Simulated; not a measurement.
# AgSbMn3, PBE0: a self-consistent calculation at fixed positions

Program: an electronic-structure code (development build), plane waves with its own PAW datasets. The cell is a known structure type with other elements put in, at an estimated volume. It was generated, and needn't be a real material.

## Input

Lengths are in Å, energies in eV and positions fractional. Keys for the starting density, mixing and convergence are left out.

```yaml
crystal:
  lattice:
    - [4.442184, 0.0, 0.0]
    - [0.0, 4.442184, 0.0]
    - [0.0, 0.0, 4.442184]
  atoms:
    - { symbol: Ag, position: [0.0, 0.0, 0.0] }
    - { symbol: Sb, position: [0.5, 0.5, 0.5] }
    - { symbol: Mn, position: [0.0, 0.5, 0.5] }
    - { symbol: Mn, position: [0.5, 0.0, 0.5] }
    - { symbol: Mn, position: [0.5, 0.5, 0.0] }
kpoints:
  mp_grid: { grid: [3, 3, 3], shift: [0, 0, 0] }
magnetization:
  spin_polarized: false
scf:
  occupations: { method: fermi_dirac }
hamiltonian:
  pseudopotentials: { kind: paw }
  xc: pbe0
basis:
  ecutwfc: 420
```

## Result

The hybrid ran on the mesh above. Its free energy and density were then corrected to a 4×4×4 mesh, by adding the change that a PBE run showed between the two meshes.

- Free energy: -25760.8495 eV per cell, -5152.1699 eV per atom (its zero depends on the PAW datasets)
- Valence electrons: 79
- k-points at the start of the run: 4
- Spin: not polarised

Electrons near each atom are the smooth valence density's integral over a sphere (radii in Å: Ag 1.40, Sb 1.40, Mn 1.40). The spheres may overlap, only waves up to 11 Å⁻¹ are summed, and the values aren't ionic charges.

| Atom | Electrons |
|---|---|
| Ag 1 | 17.93 |
| Sb 2 | 14.48 |
| Mn 3 | 14.74 |
| Mn 4 | 14.74 |
| Mn 5 | 14.74 |

Long-wave Fourier components of the smooth valence density, as its integral over the cell times exp(-iG·r), in electrons:

| h k l | d, Å | Re | Im |
|---|---|---|---|
| 0 0 1 | 4.442 | -8.37 | 0.00 |
| 0 1 0 | 4.442 | -8.37 | 0.00 |
| 1 0 0 | 4.442 | -8.37 | 0.00 |
| 0 1 1 | 3.141 | 11.7 | 0.00 |
| 0 1 -1 | 3.141 | 11.7 | 0.00 |
| 1 0 1 | 3.141 | 11.7 | 0.00 |
| 1 0 -1 | 3.141 | 11.7 | 0.00 |
| 1 1 0 | 3.141 | 11.7 | 0.00 |
| 1 -1 0 | 3.141 | 11.7 | 0.00 |
| 1 1 1 | 2.565 | 31.3 | 0.00 |
| 1 1 -1 | 2.565 | 31.3 | 0.00 |
| 1 -1 1 | 2.565 | 31.3 | 0.00 |
| 1 -1 -1 | 2.565 | 31.3 | 0.00 |
| 0 0 2 | 2.221 | 41.1 | 0.00 |

This state isn't known to be the ground state.
